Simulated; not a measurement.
# YOs2Pt2, PBE: a self-consistent calculation at fixed positions

Program: an electronic-structure code (development build), plane waves with its own PAW datasets. The cell is a known structure type with other elements put in, at an estimated volume. It was generated, and needn't be a real material.

## Input

Lengths are in Å, energies in eV and positions fractional. Keys for the starting density, mixing and convergence are left out.

```yaml
crystal:
  lattice:
    - [0.0, 4.123102, 0.0]
    - [4.123102, 0.0, 0.0]
    - [2.061551, 2.061551, -4.862517]
  atoms:
    - { symbol: "Y", position: [0.0, 0.0, 0.0] }
    - { symbol: Os, position: [0.375, 0.375, 0.25] }
    - { symbol: Os, position: [0.625, 0.625, 0.75] }
    - { symbol: Pt, position: [0.75, 0.25, 0.5] }
    - { symbol: Pt, position: [0.25, 0.75, 0.5] }
kpoints:
  mp_grid: { grid: [5, 5, 4], shift: [0.0, 0.0, 0.5] }
magnetization:
  spin_polarized: false
scf:
  occupations: { method: fermi_dirac, width: 0.0189 }
  lower_state_search: "off"
hamiltonian:
  pseudopotentials: { kind: paw }
  xc: pbe
basis:
  ecutwfc: 420
```

## Result

- Free energy: -51661.5713 eV per cell, -10332.3143 eV per atom (its zero depends on the PAW datasets)
- Energy extrapolated to zero smearing: -51661.5687 eV per cell
- Valence electrons: 79
- k-points at the start of the run: 30
- Spin: not polarised

Electrons near each atom are the smooth valence density's integral over a sphere (radii in Å: Y 1.40, Os 1.40, Pt 1.40). The spheres may overlap, only waves up to 11 Å⁻¹ are summed, and the values aren't ionic charges.

| Atom | Electrons |
|---|---|
| Y 1 | 8.93 |
| Os 2 | 15.53 |
| Os 3 | 15.53 |
| Pt 4 | 17.73 |
| Pt 5 | 17.73 |

Long-wave Fourier components of the smooth valence density, as its integral over the cell times exp(-iG·r), in electrons:

| h k l | d, Å | Re | Im |
|---|---|---|---|
| 0 0 1 | 4.862 | -21.3 | 0.00 |
| 0 1 0 | 3.796 | -9.05 | 0.00 |
| 0 1 1 | 3.796 | -9.05 | 0.00 |
| 1 0 0 | 3.796 | -9.05 | 0.00 |
| 1 0 1 | 3.796 | -9.05 | 0.00 |
| 1 1 1 | 2.916 | 1.55 | 0.00 |
| 1 -1 0 | 2.916 | 1.55 | 0.00 |
| 0 1 2 | 2.548 | 14.8 | 0.00 |
| 0 1 -1 | 2.548 | 14.8 | 0.00 |
| 1 0 2 | 2.548 | 14.8 | 0.00 |
| 1 0 -1 | 2.548 | 14.8 | 0.00 |
| 1 1 0 | 2.501 | 21.9 | 0.00 |
| 1 1 2 | 2.501 | 21.9 | 0.00 |
| 1 -1 1 | 2.501 | 21.9 | 0.00 |

This state isn't known to be the ground state.
